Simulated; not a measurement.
# Ru2PrGe2, PBE +U: a self-consistent calculation at fixed positions

Program: an electronic-structure code (development build), plane waves with its own PAW datasets. The cell matches entry 1538019 of the Crystallography Open Database, at 0.990 times its volume per atom.

## Input

Lengths are in Å, energies in eV and positions fractional. Keys for the starting density, mixing and convergence are left out.

```yaml
crystal:
  lattice:
    - [-2.1242685, 2.1242685, 4.99399927]
    - [2.1242685, -2.1242685, 4.99399927]
    - [2.1242685, 2.1242685, -4.99399927]
  atoms:
    - { symbol: Ru, position: [0.75, 0.25, 0.5], spin: 2.0 }
    - { symbol: Ru, position: [0.25, 0.75, 0.5], spin: 2.0 }
    - { symbol: Pr, position: [0.0, 0.0, 0.0], spin: 2.0 }
    - { symbol: Ge, position: [0.375, 0.375, 0.0], spin: 0.0 }
    - { symbol: Ge, position: [0.625, 0.625, 0.0], spin: 0.0 }
kpoints:
  mp_grid: { grid: [5, 5, 6], shift: [0.0, 0.0, 0.0] }
magnetization:
  spin_polarized: true
scf:
  occupations: { method: fermi_dirac }
hamiltonian:
  pseudopotentials: { kind: paw }
  xc: pbe
  hubbard:
    projectors: all-electron-ortho-atomic
    sites:
      - { species: Pr, l: f, u_eff: 2.48 }
      - { species: Ru, l: d, u_eff: 2.48 }
basis:
  ecutwfc: 420
```

## Result

- Free energy: -27279.9899 eV per cell, -5455.9980 eV per atom (its zero depends on the PAW datasets)
- Energy extrapolated to zero smearing: -27279.9482 eV per cell
- Valence electrons: 73
- k-points at the start of the run: 76 (the crystal's symmetry wasn't imposed)
- Spin: collinear
- Total spin moment of the cell: about 2.1 μB

Electrons near each atom are the smooth valence density's integral over a sphere (radii in Å: Ru 1.40, Pr 1.40, Ge 1.40). The spheres may overlap, only waves up to 11 Å⁻¹ are summed, and the values aren't ionic charges. The spin moments are the program's own, from other spheres that don't overlap.

| Atom | Electrons | Spin moment, μB |
|---|---|---|
| Ru 1 | 15.40 | -0.04 |
| Ru 2 | 15.40 | -0.04 |
| Pr 3 | 10.34 | 2.03 |
| Ge 4 | 13.46 | 0.00 |
| Ge 5 | 13.46 | 0.00 |

Long-wave Fourier components of the smooth valence density, as its integral over the cell times exp(-iG·r), in electrons:

| h k l | d, Å | Re | Im |
|---|---|---|---|
| 1 1 -1 | 4.994 | -17.4 | 0.00 |
| 0 1 0 | 3.909 | -7.97 | 0.00 |
| 0 1 -1 | 3.909 | -7.96 | 0.00 |
| 1 0 0 | 3.909 | -7.96 | 0.00 |
| 1 0 -1 | 3.909 | -7.97 | 0.00 |
| 0 0 1 | 3.004 | 5.46 | 0.00 |
| 1 -1 0 | 3.004 | 5.46 | 0.00 |
| 1 2 -2 | 2.621 | 17.1 | 0.00 |
| 1 2 -1 | 2.621 | 17.1 | 0.00 |
| 2 1 -1 | 2.621 | 17.1 | 0.00 |
| 2 1 -2 | 2.621 | 17.1 | 0.00 |
| 0 2 -1 | 2.574 | 20.9 | 0.00 |
| 1 1 0 | 2.574 | 20.9 | 0.00 |
| 1 1 -2 | 2.574 | 20.9 | 0.00 |

This state isn't known to be the ground state. An open f shell has many self-consistent states, and a run often ends in a higher one.
